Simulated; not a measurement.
# Ga2Ti2Fe4, r2SCAN: a self-consistent calculation at fixed positions

Program: an electronic-structure code (development build), plane waves with its own PAW datasets. The cell is a slab in vacuum. It was generated, and needn't be a real material.

## Input

Lengths are in Å, energies in eV and positions fractional. Keys for the starting density, mixing and convergence are left out.

```yaml
crystal:
  lattice:
    - [4.193501, 0.0, 0.0]
    - [2.11713, -3.485058, 0.0]
    - [0.0, 0.0, 14.259355]
  atoms:
    - { symbol: Ga, position: [0.037752, 0.154097, 0.100642] }
    - { symbol: Ga, position: [0.446171, 0.360759, 0.321047] }
    - { symbol: Ti, position: [0.782956, 0.8229, 0.220161] }
    - { symbol: Ti, position: [0.056454, 0.071799, 0.457576] }
    - { symbol: Fe, position: [0.352405, 0.497626, 0.162387] }
    - { symbol: Fe, position: [0.706448, 0.75504, 0.402632] }
    - { symbol: Fe, position: [0.742433, 0.80221, 0.02738] }
    - { symbol: Fe, position: [0.096919, 0.10729, 0.260849] }
kpoints:
  mp_grid: { grid: [5, 5, 1], shift: [0.0, 0.5, 0.0] }
magnetization:
  spin_polarized: false
scf:
  occupations: { method: fermi_dirac }
  lower_state_search: "off"
hamiltonian:
  pseudopotentials: { kind: paw }
  xc: r2scan
basis:
  ecutwfc: 500
```

## Result

- Free energy: -30525.3883 eV per cell, -3815.6735 eV per atom (its zero depends on the PAW datasets)
- Energy extrapolated to zero smearing: -30525.1931 eV per cell
- Valence electrons: 114
- k-points at the start of the run: 13
- Spin: not polarised

Electrons near each atom are the smooth valence density's integral over a sphere (radii in Å: Ga 1.40, Ti 1.40, Fe 1.40). The spheres may overlap, only waves up to 11 Å⁻¹ are summed, and the values aren't ionic charges.

| Atom | Electrons |
|---|---|
| Ga 1 | 12.46 |
| Ga 2 | 12.63 |
| Ti 3 | 11.58 |
| Ti 4 | 10.72 |
| Fe 5 | 16.14 |
| Fe 6 | 15.81 |
| Fe 7 | 15.25 |
| Fe 8 | 16.26 |

Long-wave Fourier components of the smooth valence density, as the integral over the cell of the density times exp(-iG·r), in electrons:

| h k l | d, Å | Re | Im |
|---|---|---|---|
| 0 0 1 | 14.259 | 5.47 | -74.5 |
| 0 0 2 | 7.130 | -7.18 | -2.87 |
| 0 0 3 | 4.753 | 0.06 | -14.7 |
| 1 1 0 | 3.603 | -7.13 | -2.11 |
| 1 0 0 | 3.584 | 8.39 | 6.98 |
| 0 0 4 | 3.565 | 4.50 | 4.31 |
| 1 1 1 | 3.493 | -1.43 | 5.83 |
| 1 1 -1 | 3.493 | -5.11 | 8.10 |
| 0 1 0 | 3.485 | 11.6 | 4.33 |
| 1 0 1 | 3.476 | -1.27 | -1.56 |
| 1 0 -1 | 3.476 | 6.30 | 4.03 |
| 0 1 1 | 3.385 | -6.59 | -0.07 |
| 0 1 -1 | 3.385 | 1.56 | 6.15 |
| 1 1 2 | 3.215 | -8.79 | -16.6 |

This state isn't known to be the ground state. Spin polarisation was switched off, and a magnetic state may lie much lower.
